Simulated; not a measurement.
# Ag2Ge2La, PBE: a self-consistent calculation at fixed positions

Program: an electronic-structure code (development build), plane waves with its own PAW datasets. The cell is a known structure type with other elements put in, then strained and with its atoms displaced. It was generated, and needn't be a real material.

## Input

Lengths are in Å, energies in eV and positions fractional. Keys for the starting density, mixing and convergence are left out.

```yaml
crystal:
  lattice:
    - [0.001748, 4.372107, -0.027956]
    - [4.336432, 0.001748, 0.008905]
    - [2.15806, 2.221555, -5.358716]
  atoms:
    - { symbol: Ag, position: [0.763686, 0.258018, 0.488768] }
    - { symbol: Ag, position: [0.241612, 0.748394, 0.5143] }
    - { symbol: Ge, position: [0.375138, 0.378298, 0.249188] }
    - { symbol: Ge, position: [0.613953, 0.632987, 0.757672] }
    - { symbol: La, position: [0.978738, 0.989768, 0.011522] }
kpoints:
  mp_grid: { grid: [5, 5, 4], shift: [0.0, 0.0, 0.0] }
magnetization:
  spin_polarized: false
scf:
  occupations: { method: fermi_dirac }
  lower_state_search: "off"
hamiltonian:
  pseudopotentials: { kind: paw }
  xc: pbe
basis:
  ecutwfc: 420
```

## Result

- Free energy: -30023.2899 eV per cell, -6004.6580 eV per atom (its zero depends on the PAW datasets)
- Energy extrapolated to zero smearing: -30023.2657 eV per cell
- Valence electrons: 77
- k-points at the start of the run: 51
- Spin: not polarised

Electrons near each atom are the smooth valence density's integral over a sphere (radii in Å: Ag 1.40, Ge 1.40, La 1.40). The spheres may overlap, only waves up to 11 Å⁻¹ are summed, and the values aren't ionic charges.

| Atom | Electrons |
|---|---|
| Ag 1 | 18.31 |
| Ag 2 | 18.31 |
| Ge 3 | 13.12 |
| Ge 4 | 13.09 |
| La 5 | 8.18 |

Long-wave Fourier components of the smooth valence density, as its integral over the cell times exp(-iG·r), in electrons:

| h k l | d, Å | Re | Im |
|---|---|---|---|
| 0 0 1 | 5.349 | -24.6 | -0.26 |
| 1 0 1 | 4.065 | -9.38 | 0.17 |
| 1 0 0 | 4.029 | -8.35 | 0.21 |
| 0 1 0 | 4.025 | -10.5 | 0.96 |
| 0 1 1 | 4.013 | -11.9 | 0.94 |
| 1 1 1 | 3.080 | -2.03 | 1.27 |
| 1 -1 0 | 3.078 | -2.08 | 1.56 |
| 1 0 2 | 2.781 | 14.1 | -0.07 |
| 0 1 -1 | 2.760 | 18.8 | 0.26 |
| 0 1 2 | 2.749 | 18.4 | -1.34 |
| 1 0 -1 | 2.746 | 11.9 | 1.39 |
| 1 -1 1 | 2.681 | 25.8 | -0.18 |
| 1 1 2 | 2.676 | 26.7 | -1.15 |
| 0 0 2 | 2.674 | 7.74 | -0.12 |

This state isn't known to be the ground state.
